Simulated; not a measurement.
# Li2SmBi2, PBE: a self-consistent calculation at fixed positions

Program: an electronic-structure code (development build), plane waves with its own PAW datasets. The cell is a crystal's, with a point defect. It was generated, and needn't be a real material.

## Input

Lengths are in Å, energies in eV and positions fractional. Keys for the starting density, mixing and convergence are left out.

```yaml
crystal:
  lattice:
    - [2.259779, 3.922659, -0.003835]
    - [-2.265566, 3.926, 0.003258]
    - [-0.011254, -0.000528, 7.168479]
  atoms:
    - { symbol: Li, position: [0.64253, 0.673962, 0.339631] }
    - { symbol: Li, position: [0.978562, 0.028506, 0.480859] }
    - { symbol: Sm, position: [0.959674, 0.010688, 0.990802] }
    - { symbol: Bi, position: [0.355203, 0.309061, 0.250192] }
    - { symbol: Bi, position: [0.673095, 0.677706, 0.766832] }
kpoints:
  mp_grid: { grid: [5, 5, 3], shift: [0.5, 0.5, 0.5] }
magnetization:
  spin_polarized: false
scf:
  occupations: { method: fermi_dirac }
  lower_state_search: "off"
hamiltonian:
  pseudopotentials: { kind: paw }
  xc: pbe
basis:
  ecutwfc: 420
```

## Result

- Free energy: -33444.9156 eV per cell, -6688.9831 eV per atom (its zero depends on the PAW datasets)
- Energy extrapolated to zero smearing: -33444.5380 eV per cell
- Valence electrons: 52
- k-points at the start of the run: 38
- Spin: not polarised

Electrons near each atom are the smooth valence density's integral over a sphere (radii in Å: Li 1.40, Sm 1.40, Bi 1.40). The spheres may overlap, only waves up to 11 Å⁻¹ are summed, and the values aren't ionic charges.

| Atom | Electrons |
|---|---|
| Li 1 | 2.88 |
| Li 2 | 2.53 |
| Sm 3 | 13.75 |
| Bi 4 | 13.05 |
| Bi 5 | 12.97 |

Long-wave Fourier components of the smooth valence density, as its integral over the cell times exp(-iG·r), in electrons:

| h k l | d, Å | Re | Im |
|---|---|---|---|
| 0 0 1 | 7.168 | 11.3 | -1.80 |
| 1 1 0 | 3.924 | 0.60 | 0.55 |
| 0 1 0 | 3.923 | 3.69 | 0.40 |
| 1 0 0 | 3.918 | 0.21 | 5.59 |
| 0 0 2 | 3.584 | -7.58 | 5.49 |
| 0 1 1 | 3.445 | -7.19 | 0.06 |
| 1 1 -1 | 3.442 | -5.89 | 1.77 |
| 1 1 1 | 3.442 | 20.8 | 2.38 |
| 1 0 -1 | 3.442 | 21.6 | -0.50 |
| 0 1 -1 | 3.438 | 22.9 | -0.77 |
| 1 0 1 | 3.434 | -6.19 | 4.98 |
| 0 1 2 | 2.650 | 12.3 | -1.13 |
| 1 0 -2 | 2.648 | 19.4 | 1.35 |
| 1 1 -2 | 2.647 | 14.3 | 1.73 |

This state isn't known to be the ground state.
